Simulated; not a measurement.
# Mg3In, PBE: a self-consistent calculation at fixed positions

Program: an electronic-structure code (development build), plane waves with its own PAW datasets. The system is an isolated atom, molecule or cluster in a periodic box.

## Input

Lengths are in Å, energies in eV and positions fractional. Keys for the starting density, mixing and convergence are left out.

```yaml
crystal:
  lattice:
    - [10.363013, 0.0, 0.0]
    - [0.0, 12.649596, 0.0]
    - [0.0, 0.0, 12.340277]
  atoms:
    - { symbol: Mg, position: [0.609339177, 0.388527937, 0.683509284], spin: 0.25 }
    - { symbol: Mg, position: [0.563014836, 0.688568199, 0.401348349], spin: 0.25 }
    - { symbol: In, position: [0.520001579, 0.46171965, 0.467036481], spin: 0.25 }
    - { symbol: Mg, position: [0.390660823, 0.311431801, 0.316490716], spin: 0.25 }
kpoints:
  mp_grid: { grid: [1, 1, 1], shift: [0.0, 0.0, 0.0] }
magnetization:
  spin_polarized: true
scf:
  occupations: { method: gaussian, width: 0.0718 }
hamiltonian:
  pseudopotentials: { kind: paw }
  xc: pbe
basis:
  ecutwfc: 420
```

## Result

- Free energy: -11363.9397 eV per cell, -2840.9849 eV per atom (its zero depends on the PAW datasets)
- Energy extrapolated to zero smearing: -11363.9397 eV per cell
- Valence electrons: 43
- k-points at the start of the run: 1
- Spin: collinear
- Total spin moment of the cell: about 1.0 μB

Electrons near each atom are the smooth valence density's integral over a sphere (radii in Å: Mg 1.40, In 1.40). The spheres may overlap, only waves up to 11 Å⁻¹ are summed, and the values aren't ionic charges. The spin moments are the program's own, from other spheres that don't overlap.

| Atom | Electrons | Spin moment, μB |
|---|---|---|
| Mg 1 | 8.71 | 0.01 |
| Mg 2 | 8.71 | 0.01 |
| In 3 | 11.36 | 0.16 |
| Mg 4 | 8.71 | 0.01 |

Long-wave Fourier components of the smooth valence density, as its integral over the cell times exp(-iG·r), in electrons:

| h k l | d, Å | Re | Im |
|---|---|---|---|
| 0 1 0 | 12.650 | -26.9 | -9.23 |
| 0 0 1 | 12.340 | -28.0 | -8.19 |
| 1 0 0 | 10.363 | -35.7 | 5.21 |
| 0 1 1 | 8.833 | 20.8 | 2.92 |
| 0 1 -1 | 8.833 | 16.8 | 0.59 |
| 1 1 0 | 8.016 | 18.3 | 1.09 |
| 1 -1 0 | 8.016 | 27.4 | -11.2 |
| 1 0 1 | 7.936 | 16.1 | 3.02 |
| 1 0 -1 | 7.936 | 32.5 | -11.7 |
| 1 1 1 | 6.723 | -11.0 | 10.8 |
| 1 1 -1 | 6.723 | -16.5 | -5.85 |
| 1 -1 1 | 6.723 | -12.6 | -7.41 |
| 1 -1 -1 | 6.723 | -26.4 | 15.7 |
| 0 2 0 | 6.325 | -1.11 | 14.0 |

This state isn't known to be the ground state.
